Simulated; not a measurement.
# Eu2Se6Yb2, r2SCAN: a self-consistent calculation at fixed positions

Program: an electronic-structure code (development build), plane waves with its own PAW datasets. The cell is a known structure type with other elements put in, at an estimated volume. It was generated, and needn't be a real material.

## Input

Lengths are in Å, energies in eV and positions fractional. Keys for the starting density, mixing and convergence are left out.

```yaml
crystal:
  lattice:
    - [4.13765636, 0.0, 0.0]
    - [2.06882818, -6.66959674, 0.0]
    - [0.0, 0.0, -10.11798329]
  atoms:
    - { symbol: Eu, position: [0.74759, 0.50482, 0.75] }
    - { symbol: Eu, position: [0.25241, 0.49518, 0.25] }
    - { symbol: Se, position: [0.0831, 0.8338, 0.75] }
    - { symbol: Se, position: [0.9169, 0.1662, 0.25] }
    - { symbol: Yb, position: [0.0, 0.0, 0.0] }
    - { symbol: Yb, position: [0.0, 0.0, 0.5] }
    - { symbol: Se, position: [0.35719, 0.28562, 0.9393] }
    - { symbol: Se, position: [0.64281, 0.71438, 0.4393] }
    - { symbol: Se, position: [0.64281, 0.71438, 0.0607] }
    - { symbol: Se, position: [0.35719, 0.28562, 0.5607] }
kpoints:
  mp_grid: { grid: [5, 3, 2], shift: [0.0, 0.5, 0.0] }
magnetization:
  spin_polarized: false
scf:
  occupations: { method: fermi_dirac }
  lower_state_search: standard
hamiltonian:
  pseudopotentials: { kind: paw }
  xc: r2scan
basis:
  ecutwfc: 500
```

## Result

- Free energy: -78045.0094 eV per cell, -7804.5009 eV per atom (its zero depends on the PAW datasets)
- Energy extrapolated to zero smearing: -78044.7727 eV per cell
- Valence electrons: 178
- k-points at the start of the run: 16
- Spin: not polarised

Electrons near each atom are the smooth valence density's integral over a sphere (radii in Å: Eu 1.40, Se 1.40, Yb 1.40). The spheres may overlap, only waves up to 11 Å⁻¹ are summed, and the values aren't ionic charges.

| Atom | Electrons |
|---|---|
| Eu 1 | 14.52 |
| Eu 2 | 14.52 |
| Se 3 | 15.13 |
| Se 4 | 15.13 |
| Yb 5 | 21.96 |
| Yb 6 | 21.96 |
| Se 7 | 15.03 |
| Se 8 | 15.03 |
| Se 9 | 15.03 |
| Se 10 | 15.03 |

Long-wave Fourier components of the smooth valence density, as its integral over the cell times exp(-iG·r), in electrons:

| h k l | d, Å | Re | Im |
|---|---|---|---|
| 0 1 0 | 6.670 | 16.0 | 0.00 |
| 0 1 1 | 5.569 | -4.84 | 0.00 |
| 0 1 -1 | 5.569 | 4.84 | 0.00 |
| 0 0 2 | 5.059 | 26.6 | 0.00 |
| 0 1 2 | 4.031 | 40.1 | 0.00 |
| 0 1 -2 | 4.031 | 40.1 | 0.00 |
| 1 0 0 | 3.952 | 27.3 | 0.00 |
| 1 1 0 | 3.952 | 27.3 | 0.00 |
| 1 0 1 | 3.681 | 4.40 | 0.00 |
| 1 0 -1 | 3.681 | -4.40 | 0.00 |
| 1 1 1 | 3.681 | -4.40 | 0.00 |
| 1 1 -1 | 3.681 | 4.40 | 0.00 |
| 0 2 0 | 3.335 | 1.82 | 0.00 |
| 0 2 1 | 3.167 | -25.7 | 0.00 |

This state isn't known to be the ground state.
